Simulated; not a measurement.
# CoNbSn, HSE06: a self-consistent calculation at fixed positions

Program: an electronic-structure code (development build), plane waves with its own PAW datasets. The cell is strained, with displaced atoms. It was generated, and needn't be a real material.

## Input

Lengths are in Å, energies in eV and positions fractional. Keys for the starting density, mixing and convergence are left out.

```yaml
crystal:
  lattice:
    - [-0.004339, 3.009597, 3.010344]
    - [3.003195, -0.000863, 3.006868]
    - [3.007893, 3.01082, -0.005562]
  atoms:
    - { symbol: Co, position: [0.522646, 0.47828, 0.468261], spin: 3.0 }
    - { symbol: Nb, position: [0.298927, 0.237242, 0.249585], spin: 1.0 }
    - { symbol: Sn, position: [0.97901, 0.055861, 0.962901] }
kpoints:
  mp_grid: { grid: [5, 5, 5], shift: [0, 0, 0] }
magnetization:
  spin_polarized: true
scf:
  occupations: { method: fermi_dirac }
hamiltonian:
  pseudopotentials: { kind: paw }
  xc: hse06
basis:
  ecutwfc: 420
```

## Result

- Free energy: -15704.2159 eV per cell, -5234.7386 eV per atom (its zero depends on the PAW datasets)
- Energy extrapolated to zero smearing: -15704.1936 eV per cell
- Valence electrons: 44
- k-points at the start of the run: 63
- Spin: collinear
- Total spin moment of the cell: about 1.3 μB

Electrons near each atom are the smooth valence density's integral over a sphere (radii in Å: Co 1.39, Nb 1.40, Sn 1.40). The spheres may overlap, only waves up to 11 Å⁻¹ are summed, and the values aren't ionic charges. The spin moments are the program's own, from other spheres that don't overlap.

| Atom | Electrons | Spin moment, μB |
|---|---|---|
| Co 1 | 16.68 | 1.87 |
| Nb 2 | 11.78 | -0.33 |
| Sn 3 | 12.82 | 0.01 |

Long-wave Fourier components of the smooth valence density, as the integral over the cell of the density times exp(-iG·r), in electrons:

| h k l | d, Å | Re | Im |
|---|---|---|---|
| 0 0 1 | 3.480 | -4.25 | -8.37 |
| 1 0 0 | 3.478 | -6.63 | -4.31 |
| 0 1 0 | 3.473 | -4.04 | -12.8 |
| 1 1 1 | 3.471 | -2.22 | 5.13 |
| 1 1 0 | 3.011 | 13.9 | -0.29 |
| 1 0 1 | 3.011 | 13.7 | 5.78 |
| 0 1 1 | 3.008 | 13.2 | 2.63 |
| 1 0 -1 | 2.131 | 19.0 | -5.19 |
| 0 1 -1 | 2.130 | 19.0 | -3.45 |
| 2 1 1 | 2.128 | 19.2 | -0.73 |
| 1 1 2 | 2.128 | 18.8 | 4.35 |
| 1 -1 0 | 2.128 | 18.6 | -1.72 |
| 1 2 1 | 2.125 | 19.0 | 0.79 |
| 1 1 -1 | 1.817 | -5.25 | -3.06 |

This state isn't known to be the ground state.
